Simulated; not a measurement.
# S8Tl4Co8, r2SCAN: a self-consistent calculation at fixed positions

Program: an electronic-structure code (development build), plane waves with its own PAW datasets. The cell is strained, with displaced atoms. It was generated, and needn't be a real material.

## Input

Lengths are in Å, energies in eV and positions fractional. Keys for the starting density, mixing and convergence are left out.

```yaml
crystal:
  lattice:
    - [-1.857745, 1.934388, 6.336645]
    - [7.631338, 0.067232, 0.03844]
    - [0.067232, 7.680722, 0.035822]
  atoms:
    - { symbol: S, position: [0.718855, 0.196031, 0.311547] }
    - { symbol: S, position: [0.727219, 0.727281, 0.343767] }
    - { symbol: S, position: [0.721529, 0.191871, 0.810273] }
    - { symbol: S, position: [0.708192, 0.665457, 0.809643] }
    - { symbol: S, position: [0.276959, 0.333641, 0.176875] }
    - { symbol: S, position: [0.227638, 0.785778, 0.213514] }
    - { symbol: S, position: [0.326534, 0.326703, 0.70724] }
    - { symbol: S, position: [0.284834, 0.806628, 0.716447] }
    - { symbol: Tl, position: [0.973827, 0.971775, 0.961555] }
    - { symbol: Tl, position: [0.013749, 0.502796, 0.988186] }
    - { symbol: Tl, position: [0.007545, 0.006859, 0.465621] }
    - { symbol: Tl, position: [0.018186, 0.50697, 0.513971] }
    - { symbol: Co, position: [0.48066, 0.107411, 0.639319] }
    - { symbol: Co, position: [0.528523, 0.616312, 0.622794] }
    - { symbol: Co, position: [0.500178, 0.110678, 0.093782] }
    - { symbol: Co, position: [0.508112, 0.634471, 0.100305] }
    - { symbol: Co, position: [0.474697, 0.407207, 0.900049] }
    - { symbol: Co, position: [0.496196, 0.866718, 0.890629] }
    - { symbol: Co, position: [0.498133, 0.355018, 0.380435] }
    - { symbol: Co, position: [0.485633, 0.860107, 0.369707] }
kpoints:
  mp_grid: { grid: [3, 3, 3], shift: [0.0, 0.0, 0.0] }
magnetization:
  spin_polarized: false
scf:
  occupations: { method: tetrahedron }
  lower_state_search: "off"
hamiltonian:
  pseudopotentials: { kind: paw }
  xc: r2scan
basis:
  ecutwfc: 500
```

## Result

- Free energy: -94132.9175 eV per cell, -4706.6459 eV per atom (its zero depends on the PAW datasets)
- Valence electrons: 236
- k-points at the start of the run: 14
- Spin: not polarised

Electrons near each atom are the smooth valence density's integral over a sphere (radii in Å: S 1.32, Tl 1.40, Co 1.39). The spheres may overlap, only waves up to 11 Å⁻¹ are summed, and the values aren't ionic charges.

| Atom | Electrons |
|---|---|
| S 1 | 5.34 |
| S 2 | 5.45 |
| S 3 | 5.33 |
| S 4 | 5.68 |
| S 5 | 5.44 |
| S 6 | 5.31 |
| S 7 | 5.68 |
| S 8 | 5.42 |
| Tl 9 | 11.20 |
| Tl 10 | 11.22 |
| Tl 11 | 11.22 |
| Tl 12 | 11.19 |
| Co 13 | 16.73 |
| Co 14 | 17.07 |
| Co 15 | 16.47 |
| Co 16 | 16.75 |
| Co 17 | 17.40 |
| Co 18 | 16.76 |
| Co 19 | 16.59 |
| Co 20 | 16.64 |

Long-wave Fourier components of the smooth valence density, as the integral over the cell of the density times exp(-iG·r), in electrons:

| h k l | d, Å | Re | Im |
|---|---|---|---|
| 0 0 1 | 7.330 | 7.18 | 5.09 |
| 0 1 0 | 7.327 | -2.02 | 8.09 |
| 1 0 0 | 6.337 | -88.8 | -3.23 |
| 1 0 1 | 5.710 | -7.09 | -4.22 |
| 1 -1 0 | 5.634 | 3.53 | 2.85 |
| 0 1 1 | 5.461 | -1.78 | -0.45 |
| 0 1 -1 | 4.942 | -1.03 | 6.28 |
| 1 -1 1 | 4.940 | 1.11 | 9.82 |
| 1 1 0 | 4.242 | -1.87 | 0.60 |
| 1 0 -1 | 4.213 | -6.05 | 2.06 |
| 1 1 1 | 4.165 | 2.58 | 1.63 |
| 1 -1 -1 | 4.108 | -1.59 | 3.29 |
| 1 0 2 | 3.684 | 8.04 | 6.71 |
| 0 0 2 | 3.665 | 25.6 | 10.9 |

This state isn't known to be the ground state. Spin polarisation was switched off, and a magnetic state may lie much lower.
